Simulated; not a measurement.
# O6NiMoSr2, r2SCAN: a self-consistent calculation at fixed positions

Program: an electronic-structure code (development build), plane waves with its own PAW datasets. The cell is strained, with displaced atoms. It was generated, and needn't be a real material.

## Input

Lengths are in Å, energies in eV and positions fractional. Keys for the starting density, mixing and convergence are left out.

```yaml
crystal:
  lattice:
    - [-0.000495, 5.695136, -0.000643]
    - [5.69324, -0.000495, 0.00178]
    - [2.845106, 2.847778, -4.047553]
  atoms:
    - { symbol: O, position: [0.220396, 0.231932, 0.539532] }
    - { symbol: O, position: [0.728981, 0.748335, 0.504607] }
    - { symbol: Ni, position: [0.484916, 0.476487, 0.027773] }
    - { symbol: Mo, position: [0.006389, 0.02056, 0.981937] }
    - { symbol: Sr, position: [0.736557, 0.248817, 0.511366] }
    - { symbol: Sr, position: [0.268971, 0.736374, 0.50591] }
    - { symbol: O, position: [0.224387, 0.296421, 0.987376] }
    - { symbol: O, position: [0.255867, 0.783657, 0.996194] }
    - { symbol: O, position: [0.785382, 0.726717, 0.030717] }
    - { symbol: O, position: [0.750799, 0.213408, 0.9958] }
kpoints:
  mp_grid: { grid: [4, 4, 5], shift: [0.5, 0.5, 0.0] }
magnetization:
  spin_polarized: false
scf:
  occupations: { method: cold, width: 0.0826 }
  lower_state_search: "off"
hamiltonian:
  pseudopotentials: { kind: paw }
  xc: r2scan
basis:
  ecutwfc: 500
```

## Result

- Free energy: -21341.6276 eV per cell, -2134.1628 eV per atom (its zero depends on the PAW datasets)
- Energy extrapolated to zero smearing: -21341.6275 eV per cell
- Valence electrons: 88
- k-points at the start of the run: 40
- Spin: not polarised

Electrons near each atom are the smooth valence density's integral over a sphere (radii in Å: O 0.95, Ni 1.38, Mo 1.40, Sr 1.40). The spheres may overlap, only waves up to 11 Å⁻¹ are summed, and the values aren't ionic charges.

| Atom | Electrons |
|---|---|
| O 1 | 5.81 |
| O 2 | 5.65 |
| Ni 3 | 17.48 |
| Mo 4 | 13.81 |
| Sr 5 | 7.97 |
| Sr 6 | 7.98 |
| O 7 | 5.71 |
| O 8 | 5.69 |
| O 9 | 5.72 |
| O 10 | 5.79 |

Long-wave Fourier components of the smooth valence density, as its integral over the cell times exp(-iG·r), in electrons:

| h k l | d, Å | Re | Im |
|---|---|---|---|
| 1 0 1 | 4.659 | 0.04 | 1.47 |
| 0 1 0 | 4.659 | -5.24 | -3.26 |
| 1 0 0 | 4.658 | -4.50 | -1.83 |
| 0 1 1 | 4.656 | -2.46 | 0.34 |
| 0 0 1 | 4.048 | 22.5 | 0.25 |
| 1 -1 0 | 4.027 | 22.0 | 2.56 |
| 1 1 1 | 4.026 | 22.4 | 3.45 |
| 1 -1 1 | 2.856 | 18.6 | -2.27 |
| 1 1 0 | 2.855 | 19.7 | 1.10 |
| 1 1 2 | 2.854 | 20.4 | 0.98 |
| 1 -1 -1 | 2.854 | 20.1 | 0.59 |
| 2 0 1 | 2.848 | 21.0 | 2.28 |
| 0 2 1 | 2.847 | 21.3 | 2.13 |
| 0 1 -1 | 2.439 | -7.85 | -5.57 |

This state isn't known to be the ground state.
